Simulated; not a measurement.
# B4O12V4, r2SCAN: a self-consistent calculation at fixed positions

Program: an electronic-structure code (development build), plane waves with its own PAW datasets. The cell is a crystal's, with a point defect. It was generated, and needn't be a real material.

## Input

Lengths are in Å, energies in eV and positions fractional. Keys for the starting density, mixing and convergence are left out.

```yaml
crystal:
  lattice:
    - [6.668501, 3.812523, 0.128561]
    - [-2.181938, 3.741689, 0.002381]
    - [0.045406, -2.465374, 4.799935]
  atoms:
    - { symbol: B, position: [0.124968, 0.374953, 0.772186], spin: 0.0 }
    - { symbol: O, position: [0.625198, 0.855026, 0.734604], spin: 0.0 }
    - { symbol: B, position: [0.374916, 0.120067, 0.244026], spin: 0.0 }
    - { symbol: B, position: [0.87745, 0.609386, 0.243635], spin: 0.0 }
    - { symbol: O, position: [0.472199, 0.707178, 0.734598], spin: 0.0 }
    - { symbol: O, position: [0.966627, 0.226131, 0.753956], spin: 0.0 }
    - { symbol: O, position: [0.271402, 0.209963, 0.75205], spin: 0.0 }
    - { symbol: O, position: [0.773373, 0.729276, 0.745228], spin: 0.0 }
    - { symbol: B, position: [0.126581, 0.692406, 0.753996], spin: 0.0 }
    - { symbol: O, position: [0.623222, 0.184388, 0.750506], spin: 0.0 }
    - { symbol: O, position: [0.034454, 0.794461, 0.261582], spin: 0.0 }
    - { symbol: O, position: [0.52683, 0.301884, 0.27814], spin: 0.0 }
    - { symbol: O, position: [0.239992, 0.274826, 0.279864], spin: 0.0 }
    - { symbol: O, position: [0.712335, 0.762632, 0.240833], spin: 0.0 }
    - { symbol: O, position: [0.388868, 0.817317, 0.250826], spin: 0.0 }
    - { symbol: O, position: [0.879326, 0.298107, 0.249596], spin: 0.0 }
    - { symbol: V, position: [0.001005, 0.984285, 0.992327], spin: 2.0 }
    - { symbol: V, position: [0.505487, 0.505372, 0.01626], spin: 2.0 }
    - { symbol: V, position: [0.238337, 0.773179, 0.5097], spin: 2.0 }
    - { symbol: V, position: [0.746062, 0.269936, 0.489367], spin: 2.0 }
kpoints:
  mp_grid: { grid: [3, 5, 4], shift: [0.0, 0.0, 0.0] }
magnetization:
  spin_polarized: true
scf:
  occupations: { method: fermi_dirac, width: 0.0515 }
hamiltonian:
  pseudopotentials: { kind: paw }
  xc: r2scan
basis:
  ecutwfc: 500
```

## Result

- Free energy: -19112.5601 eV per cell, -955.6280 eV per atom (its zero depends on the PAW datasets)
- Energy extrapolated to zero smearing: -19112.5387 eV per cell
- Valence electrons: 136
- k-points at the start of the run: 31
- Spin: collinear
- Total spin moment of the cell: about 3.8 μB

Electrons near each atom are the smooth valence density's integral over a sphere (radii in Å: B 1.15, O 0.95, V 1.40). The spheres may overlap, only waves up to 11 Å⁻¹ are summed, and the values aren't ionic charges. The spin moments are the program's own, from other spheres that don't overlap.

| Atom | Electrons | Spin moment, μB |
|---|---|---|
| B 1 | 5.33 | 0.01 |
| O 2 | 6.48 | 0.04 |
| B 3 | 6.39 | 0.01 |
| B 4 | 5.05 | 0.01 |
| O 5 | 5.97 | 0.00 |
| O 6 | 6.02 | -0.01 |
| O 7 | 6.05 | -0.01 |
| O 8 | 6.17 | 0.00 |
| B 9 | 3.84 | -0.01 |
| O 10 | 5.90 | -0.01 |
| O 11 | 6.01 | 0.00 |
| O 12 | 6.08 | -0.01 |
| O 13 | 6.09 | 0.00 |
| O 14 | 5.98 | 0.00 |
| O 15 | 6.08 | -0.01 |
| O 16 | 6.06 | -0.01 |
| V 17 | 13.32 | -1.16 |
| V 18 | 13.53 | 1.36 |
| V 19 | 13.51 | 1.01 |
| V 20 | 13.40 | 1.43 |

Long-wave Fourier components of the smooth valence density, as the integral over the cell of the density times exp(-iG·r), in electrons:

| h k l | d, Å | Re | Im |
|---|---|---|---|
| 1 0 0 | 7.482 | -4.84 | 4.39 |
| 0 0 1 | 4.821 | -2.57 | -0.70 |
| 1 0 -1 | 4.549 | 4.10 | 2.07 |
| 0 1 0 | 3.953 | 2.97 | 0.71 |
| 0 1 -1 | 3.949 | 0.87 | -2.86 |
| 2 0 0 | 3.741 | 0.88 | -3.02 |
| 1 0 1 | 3.689 | -1.84 | -0.47 |
| 1 -1 0 | 3.650 | 5.56 | -0.11 |
| 1 1 -1 | 3.623 | -2.31 | 6.34 |
| 1 -1 1 | 3.375 | 19.5 | 4.27 |
| 1 1 0 | 3.359 | 22.2 | -5.82 |
| 2 0 -1 | 3.346 | 22.6 | 3.17 |
| 2 -1 0 | 2.864 | -3.73 | -3.89 |
| 2 1 -1 | 2.840 | -5.36 | 3.16 |

This state isn't known to be the ground state.
